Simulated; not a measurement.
# Br4, a composed functional: a self-consistent calculation at fixed positions

Program: an electronic-structure code (development build), plane waves with its own PAW datasets. The cell is a known structure type with other elements put in, then strained and with its atoms displaced. It was generated, and needn't be a real material.

## Input

Lengths are in Å, energies in eV and positions fractional. Keys for the starting density, mixing and convergence are left out.

```yaml
crystal:
  lattice:
    - [3.19385, 2.105004, 0.000712]
    - [3.187647, -2.09554, -0.004378]
    - [0.00502, -0.010635, -8.766831]
  atoms:
    - { symbol: Br, position: [0.115614, 0.881412, 0.888955] }
    - { symbol: Br, position: [0.353735, 0.641041, 0.377525] }
    - { symbol: Br, position: [0.813813, 0.149905, 0.101748] }
    - { symbol: Br, position: [0.644121, 0.349416, 0.63435] }
kpoints:
  mp_grid: { grid: [5, 5, 2], shift: [0.5, 0.0, 0.5] }
magnetization:
  spin_polarized: false
scf:
  occupations: { method: cold, width: 0.0554 }
  lower_state_search: "off"
hamiltonian:
  pseudopotentials: { kind: paw }
  xc: { exchange: r2scan, correlation: pbe }
basis:
  ecutwfc: 500
```

## Result

- Free energy: -11169.1677 eV per cell, -2792.2919 eV per atom (its zero depends on the PAW datasets)
- Energy extrapolated to zero smearing: -11169.1677 eV per cell
- Valence electrons: 28
- k-points at the start of the run: 25
- Spin: not polarised

Electrons near each atom are the smooth valence density's integral over a sphere (radii in Å: Br 1.40). The spheres may overlap, only waves up to 11 Å⁻¹ are summed, and the values aren't ionic charges.

| Atom | Electrons |
|---|---|
| Br 1 | 6.11 |
| Br 2 | 5.90 |
| Br 3 | 6.11 |
| Br 4 | 5.90 |

Long-wave Fourier components of the smooth valence density, as its integral over the cell times exp(-iG·r), in electrons:

| h k l | d, Å | Re | Im |
|---|---|---|---|
| 0 0 1 | 8.767 | 1.09 | 0.59 |
| 0 0 2 | 4.383 | 1.74 | 0.16 |
| 1 0 0 | 3.513 | -0.29 | 0.89 |
| 0 1 0 | 3.504 | 0.36 | -0.59 |
| 1 0 -1 | 3.263 | 5.97 | 0.24 |
| 1 0 1 | 3.260 | 4.91 | 1.54 |
| 0 1 1 | 3.257 | 6.63 | -0.09 |
| 0 1 -1 | 3.251 | 5.14 | -0.86 |
| 1 1 0 | 3.191 | 11.9 | 0.95 |
| 1 1 1 | 2.999 | 0.74 | 0.69 |
| 1 1 -1 | 2.997 | 0.16 | 0.10 |
| 0 0 3 | 2.922 | 1.87 | -0.70 |
| 1 0 -2 | 2.743 | -6.61 | -0.79 |
| 0 1 2 | 2.740 | -6.20 | 0.24 |

This state isn't known to be the ground state.
